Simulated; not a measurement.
# ZnF6SnSc2Co4, r2SCAN: a self-consistent calculation at fixed positions

Program: an electronic-structure code (development build), plane waves with its own PAW datasets. The cell is a stack of two films. It was generated, and needn't be a real material.

## Input

Lengths are in Å, energies in eV and positions fractional. Keys for the starting density, mixing and convergence are left out.

```yaml
crystal:
  lattice:
    - [5.192984, -0.020701, -0.003643]
    - [0.020137, -5.161539, -0.024877]
    - [-0.00569, 0.039944, 8.140482]
  atoms:
    - { symbol: Zn, position: [0.330835, 0.009123, 0.268274] }
    - { symbol: F, position: [0.144989, 0.40616, 0.346103] }
    - { symbol: F, position: [0.979281, 0.805985, 0.144479] }
    - { symbol: F, position: [0.879482, 0.314097, 0.024795] }
    - { symbol: F, position: [0.498707, 0.631519, 0.156851] }
    - { symbol: F, position: [0.684231, 0.185562, 0.378728] }
    - { symbol: F, position: [0.75816, 0.725047, 0.482484] }
    - { symbol: Sn, position: [0.830691, 0.50213, 0.264904] }
    - { symbol: Sc, position: [0.176785, 0.687099, 0.706311] }
    - { symbol: Sc, position: [0.674333, 0.670215, 0.91608] }
    - { symbol: Co, position: [0.900908, 0.175933, 0.806825] }
    - { symbol: Co, position: [0.403925, 0.170043, 0.796425] }
    - { symbol: Co, position: [0.670665, 0.92858, 0.607879] }
    - { symbol: Co, position: [0.68158, 0.409295, 0.616522] }
kpoints:
  mp_grid: { grid: [4, 4, 3], shift: [0.5, 0.0, 0.0] }
magnetization:
  spin_polarized: false
scf:
  occupations: { method: cold, width: 0.2766 }
  lower_state_search: "off"
hamiltonian:
  pseudopotentials: { kind: paw }
  xc: r2scan
basis:
  ecutwfc: 500
```

## Result

- Free energy: -39022.8593 eV per cell, -2787.3471 eV per atom (its zero depends on the PAW datasets)
- Energy extrapolated to zero smearing: -39022.9058 eV per cell
- Valence electrons: 158
- k-points at the start of the run: 24
- Spin: not polarised

Electrons near each atom are the smooth valence density's integral over a sphere (radii in Å: Zn 1.40, F 0.96, Sn 1.40, Sc 1.40, Co 1.39). The spheres may overlap, only waves up to 11 Å⁻¹ are summed, and the values aren't ionic charges.

| Atom | Electrons |
|---|---|
| Zn 1 | 10.83 |
| F 2 | 6.81 |
| F 3 | 6.73 |
| F 4 | 6.76 |
| F 5 | 6.76 |
| F 6 | 6.75 |
| F 7 | 7.07 |
| Sn 8 | 12.83 |
| Sc 9 | 9.32 |
| Sc 10 | 9.44 |
| Co 11 | 16.80 |
| Co 12 | 16.46 |
| Co 13 | 18.28 |
| Co 14 | 16.76 |

Long-wave Fourier components of the smooth valence density, as its integral over the cell times exp(-iG·r), in electrons:

| h k l | d, Å | Re | Im |
|---|---|---|---|
| 0 0 1 | 8.140 | -11.7 | 19.7 |
| 1 0 0 | 5.193 | -7.30 | 40.2 |
| 0 1 0 | 5.161 | -1.54 | -11.8 |
| 1 0 -1 | 4.381 | 22.3 | -4.24 |
| 0 1 -1 | 4.378 | -16.8 | -15.8 |
| 1 0 1 | 4.375 | -0.83 | -23.1 |
| 0 1 1 | 4.340 | 15.3 | 10.8 |
| 0 0 2 | 4.070 | -34.7 | -4.58 |
| 1 1 0 | 3.675 | -8.52 | -14.6 |
| 1 -1 0 | 3.646 | -10.9 | -10.9 |
| 1 1 -1 | 3.360 | 20.6 | -22.9 |
| 1 1 1 | 3.340 | -4.48 | -3.74 |
| 1 -1 1 | 3.335 | -2.23 | 2.97 |
| 1 -1 -1 | 3.320 | 17.2 | -0.66 |

This state isn't known to be the ground state.
